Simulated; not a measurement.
# Ga2N2, r2SCAN: a self-consistent calculation at fixed positions

Program: an electronic-structure code (development build), plane waves with its own PAW datasets. The cell is a known structure type with other elements put in, at an estimated volume, with no exact symmetry. It was generated, and needn't be a real material.

## Input

Lengths are in Å, energies in eV and positions fractional. Keys for the starting density, mixing and convergence are left out.

```yaml
crystal:
  lattice:
    - [1.5257911, 2.7833565, -0.07430839]
    - [-1.59795844, 2.8250221, -0.05337579]
    - [-0.03400463, -0.1197581, 5.25724509]
  atoms:
    - { symbol: Ga, position: [0.16746, 0.412934, 0.982721] }
    - { symbol: Ga, position: [0.64745, 0.682965, 0.51885] }
    - { symbol: "N", position: [0.324771, 0.361927, 0.405632] }
    - { symbol: "N", position: [0.629565, 0.687409, 0.850181] }
kpoints:
  mp_grid: { grid: [7, 6, 4], shift: [0.0, 0.0, 0.0] }
magnetization:
  spin_polarized: false
scf:
  occupations: { method: fermi_dirac }
  lower_state_search: "off"
hamiltonian:
  pseudopotentials: { kind: paw }
  xc: r2scan
basis:
  ecutwfc: 500
```

## Result

- Free energy: -8350.2677 eV per cell, -2087.5669 eV per atom (its zero depends on the PAW datasets)
- Energy extrapolated to zero smearing: -8350.2677 eV per cell
- Valence electrons: 36
- k-points at the start of the run: 86
- Spin: not polarised

Electrons near each atom are the smooth valence density's integral over a sphere (radii in Å: Ga 1.40, N 1.02). The spheres may overlap, only waves up to 11 Å⁻¹ are summed, and the values aren't ionic charges.

| Atom | Electrons |
|---|---|
| Ga 1 | 13.11 |
| Ga 2 | 13.45 |
| N 3 | 4.99 |
| N 4 | 5.37 |

Long-wave Fourier components of the smooth valence density, as its integral over the cell times exp(-iG·r), in electrons:

| h k l | d, Å | Re | Im |
|---|---|---|---|
| 0 0 1 | 5.253 | -1.13 | 3.64 |
| 1 1 0 | 2.801 | -14.5 | -3.40 |
| 0 1 0 | 2.759 | -14.3 | 3.98 |
| 1 0 0 | 2.697 | -4.61 | -1.02 |
| 0 0 2 | 2.626 | 16.5 | 5.77 |
| 1 1 -1 | 2.520 | -7.13 | 8.76 |
| 0 1 -1 | 2.453 | 1.15 | -7.05 |
| 1 0 -1 | 2.433 | 11.7 | -8.90 |
| 0 1 1 | 2.433 | -6.46 | -9.05 |
| 1 1 1 | 2.426 | 1.11 | 5.52 |
| 1 0 1 | 2.367 | 5.43 | -10.8 |
| 1 1 -2 | 1.961 | -7.14 | 0.67 |
| 1 0 -2 | 1.915 | -3.31 | -1.22 |
| 0 1 -2 | 1.912 | -10.4 | 3.88 |

This state isn't known to be the ground state.
